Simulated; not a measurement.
# Pt3Er3In3, PBE: a self-consistent calculation at fixed positions

Program: an electronic-structure code (development build), plane waves with its own PAW datasets. The cell is strained, with displaced atoms. It was generated, and needn't be a real material.

## Input

Lengths are in Å, energies in eV and positions fractional. Keys for the starting density, mixing and convergence are left out.

```yaml
crystal:
  lattice:
    - [7.394134, -0.046386, 0.065045]
    - [-3.737238, 6.442668, -0.109367]
    - [0.03257, -0.04443, 3.651993]
  atoms:
    - { symbol: Pt, position: [0.313554, 0.652691, 0.046798], spin: 0.0 }
    - { symbol: Pt, position: [0.682073, 0.317855, 0.023501], spin: 0.0 }
    - { symbol: Er, position: [0.561623, 0.009351, 0.458758], spin: 3.0 }
    - { symbol: Er, position: [0.426675, 0.393193, 0.41806], spin: -3.0 }
    - { symbol: Er, position: [0.032849, 0.57174, 0.489736], spin: 3.0 }
    - { symbol: Pt, position: [0.004386, 0.018422, 0.506983], spin: 0.0 }
    - { symbol: In, position: [0.243436, 0.019513, 0.960725], spin: 0.0 }
    - { symbol: In, position: [0.758759, 0.753477, 0.97247], spin: 0.0 }
    - { symbol: In, position: [0.987495, 0.239621, 0.031065], spin: 0.0 }
kpoints:
  mp_grid: { grid: [3, 3, 5], shift: [0.0, 0.5, 0.5] }
magnetization:
  spin_polarized: true
scf:
  occupations: { method: fermi_dirac }
hamiltonian:
  pseudopotentials: { kind: paw }
  xc: pbe
basis:
  ecutwfc: 420
```

## Result

- Free energy: -90628.8254 eV per cell, -10069.8695 eV per atom (its zero depends on the PAW datasets)
- Energy extrapolated to zero smearing: -90628.6249 eV per cell
- Valence electrons: 159
- k-points at the start of the run: 23
- Spin: collinear
- Total spin moment of the cell: about 2.6 μB

Electrons near each atom are the smooth valence density's integral over a sphere (radii in Å: Pt 1.40, Er 1.40, In 1.40). The spheres may overlap, only waves up to 11 Å⁻¹ are summed, and the values aren't ionic charges. The spin moments are the program's own, from other spheres that don't overlap.

| Atom | Electrons | Spin moment, μB |
|---|---|---|
| Pt 1 | 17.25 | 0.01 |
| Pt 2 | 17.29 | 0.01 |
| Er 3 | 20.19 | 2.59 |
| Er 4 | 20.15 | -2.59 |
| Er 5 | 20.28 | 2.60 |
| Pt 6 | 17.48 | 0.00 |
| In 7 | 11.92 | 0.00 |
| In 8 | 11.69 | 0.00 |
| In 9 | 12.01 | 0.00 |

Long-wave Fourier components of the smooth valence density, as its integral over the cell times exp(-iG·r), in electrons:

| h k l | d, Å | Re | Im |
|---|---|---|---|
| 1 -1 0 | 6.440 | -8.61 | 0.17 |
| 0 1 0 | 6.418 | -1.19 | -9.52 |
| 1 0 0 | 6.373 | -1.07 | -5.10 |
| 1 -2 0 | 3.723 | 17.7 | 8.71 |
| 2 -1 0 | 3.696 | 9.22 | -0.28 |
| 1 1 0 | 3.684 | 8.99 | 15.7 |
| 0 0 1 | 3.651 | -8.03 | -16.3 |
| 2 -2 0 | 3.220 | 36.5 | -8.58 |
| 1 -1 1 | 3.214 | 4.19 | 3.85 |
| 0 2 0 | 3.209 | 19.3 | -6.43 |
| 0 1 -1 | 3.207 | 0.95 | -6.33 |
| 2 0 0 | 3.186 | 21.5 | -4.21 |
| 1 0 1 | 3.172 | -4.32 | 15.0 |
| 1 0 -1 | 3.163 | 1.40 | -5.73 |

This state isn't known to be the ground state. An open f shell has many self-consistent states, and a run often ends in a higher one.
